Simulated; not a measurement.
# Cu4Si2Mg2S8, LDA: a self-consistent calculation at fixed positions

Program: an electronic-structure code (development build), plane waves with its own PAW datasets. The cell matches entry 1562593 of the Crystallography Open Database, at 1.003 times its volume per atom.

## Input

Lengths are in Å, energies in eV and positions fractional. Keys for the starting density, mixing and convergence are left out.

```yaml
crystal:
  lattice:
    - [7.57003534, 0.0, 0.0]
    - [0.0, 6.45399813, 0.0]
    - [0.0, 0.0, 6.1847479]
  atoms:
    - { symbol: Cu, position: [0.25258, 0.17753, 0.4935] }
    - { symbol: Cu, position: [0.24742, 0.82247, 0.9935] }
    - { symbol: Cu, position: [0.74742, 0.17753, 0.4935] }
    - { symbol: Cu, position: [0.75258, 0.82247, 0.9935] }
    - { symbol: Si, position: [0.0, 0.3227, 0.0001] }
    - { symbol: Si, position: [0.5, 0.6773, 0.5001] }
    - { symbol: Mg, position: [0.0, 0.6544, 0.5008] }
    - { symbol: Mg, position: [0.5, 0.3456, 0.0008] }
    - { symbol: S, position: [0.2286, 0.1643, 0.121] }
    - { symbol: S, position: [0.2714, 0.8357, 0.621] }
    - { symbol: S, position: [0.7714, 0.1643, 0.121] }
    - { symbol: S, position: [0.7286, 0.8357, 0.621] }
    - { symbol: S, position: [0.0, 0.3083, 0.6574] }
    - { symbol: S, position: [0.5, 0.6917, 0.1574] }
    - { symbol: S, position: [0.0, 0.6368, 0.1078] }
    - { symbol: S, position: [0.5, 0.3632, 0.6078] }
kpoints:
  mp_grid: { grid: [3, 3, 3], shift: [0.5, 0.5, 0.0] }
magnetization:
  spin_polarized: false
scf:
  occupations: { method: cold, width: 0.0179 }
  lower_state_search: "off"
hamiltonian:
  pseudopotentials: { kind: paw }
  xc: lda
basis:
  ecutwfc: 420
```

## Result

- Free energy: -38211.3508 eV per cell, -2388.2094 eV per atom (its zero depends on the PAW datasets)
- Energy extrapolated to zero smearing: -38211.3508 eV per cell
- Valence electrons: 152
- k-points at the start of the run: 8
- Spin: not polarised

Electrons near each atom are the smooth valence density's integral over a sphere (radii in Å: Cu 1.40, Si 1.40, Mg 1.40, S 1.32). The spheres may overlap, only waves up to 11 Å⁻¹ are summed, and the values aren't ionic charges.

| Atom | Electrons |
|---|---|
| Cu 1 | 18.70 |
| Cu 2 | 18.70 |
| Cu 3 | 18.70 |
| Cu 4 | 18.70 |
| Si 5 | 4.10 |
| Si 6 | 4.10 |
| Mg 7 | 9.12 |
| Mg 8 | 9.12 |
| S 9 | 5.51 |
| S 10 | 5.51 |
| S 11 | 5.51 |
| S 12 | 5.51 |
| S 13 | 5.55 |
| S 14 | 5.55 |
| S 15 | 5.53 |
| S 16 | 5.53 |

Long-wave Fourier components of the smooth valence density, as its integral over the cell times exp(-iG·r), in electrons:

| h k l | d, Å | Re | Im |
|---|---|---|---|
| 0 1 0 | 6.454 | 18.7 | 0.00 |
| 1 1 0 | 4.911 | 0.00 | 6.99 |
| 1 -1 0 | 4.911 | 0.00 | -6.99 |
| 1 0 1 | 4.790 | -7.29 | 0.33 |
| 1 0 -1 | 4.790 | -7.29 | -0.33 |
| 0 1 1 | 4.465 | -1.87 | 41.3 |
| 0 1 -1 | 4.465 | 1.87 | 41.3 |
| 1 1 1 | 3.846 | 6.23 | 0.04 |
| 1 1 -1 | 3.846 | 6.23 | -0.04 |
| 1 -1 1 | 3.846 | 6.23 | 0.04 |
| 1 -1 -1 | 3.846 | 6.23 | -0.04 |
| 2 0 0 | 3.785 | -44.5 | 0.00 |
| 2 1 0 | 3.265 | -47.9 | 0.00 |
| 2 -1 0 | 3.265 | -47.9 | 0.00 |

This state isn't known to be the ground state.
